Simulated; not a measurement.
# HoRu2Na, PBE: a self-consistent calculation at fixed positions

Program: an electronic-structure code (development build), plane waves with its own PAW datasets. The cell is a known structure type with other elements put in, at an estimated volume. It was generated, and needn't be a real material.

## Input

Lengths are in Å, energies in eV and positions fractional. Keys for the starting density, mixing and convergence are left out.

```yaml
crystal:
  lattice:
    - [3.663463, 0.0, 0.0]
    - [-1.831731, 3.172653, 0.0]
    - [-1.831731, 1.057548, 6.164364]
  atoms:
    - { symbol: Ho, position: [0.0, 0.0, 0.0] }
    - { symbol: Ru, position: [0.25731, 0.74269, 0.77193] }
    - { symbol: Ru, position: [0.74269, 0.25731, 0.22807] }
    - { symbol: Na, position: [0.5, 0.5, 0.5] }
kpoints:
  mp_grid: { grid: [6, 6, 3], shift: [0.0, 0.0, 0.5] }
magnetization:
  spin_polarized: false
scf:
  occupations: { method: methfessel_paxton, width: 0.0155 }
  lower_state_search: "off"
hamiltonian:
  pseudopotentials: { kind: paw }
  xc: pbe
basis:
  ecutwfc: 420
```

## Result

- Free energy: -24555.6188 eV per cell, -6138.9047 eV per atom (its zero depends on the PAW datasets)
- Energy extrapolated to zero smearing: -24555.6187 eV per cell
- Valence electrons: 62
- k-points at the start of the run: 34
- Spin: not polarised

Electrons near each atom are the smooth valence density's integral over a sphere (radii in Å: Ho 1.40, Ru 1.40, Na 1.40). The spheres may overlap, only waves up to 11 Å⁻¹ are summed, and the values aren't ionic charges.

| Atom | Electrons |
|---|---|
| Ho 1 | 19.72 |
| Ru 2 | 15.19 |
| Ru 3 | 15.19 |
| Na 4 | 8.71 |

Long-wave Fourier components of the smooth valence density, as its integral over the cell times exp(-iG·r), in electrons:

| h k l | d, Å | Re | Im |
|---|---|---|---|
| 0 0 1 | 6.164 | 14.3 | 0.00 |
| 1 0 0 | 3.127 | 6.27 | 0.00 |
| 1 -1 -1 | 3.127 | 6.27 | 0.00 |
| 0 1 0 | 3.127 | 6.27 | 0.00 |
| 0 0 2 | 3.082 | 1.47 | 0.00 |
| 1 0 -1 | 3.001 | 0.94 | 0.00 |
| 1 -1 0 | 3.001 | 0.94 | 0.00 |
| 0 1 1 | 3.001 | 0.94 | 0.00 |
| 1 0 1 | 2.616 | 35.0 | 0.00 |
| 0 1 -1 | 2.616 | 35.0 | 0.00 |
| 1 -1 -2 | 2.616 | 35.0 | 0.00 |
| 1 0 -2 | 2.408 | 1.78 | 0.00 |
| 1 -1 1 | 2.408 | 1.78 | 0.00 |
| 0 1 2 | 2.408 | 1.78 | 0.00 |

This state isn't known to be the ground state.
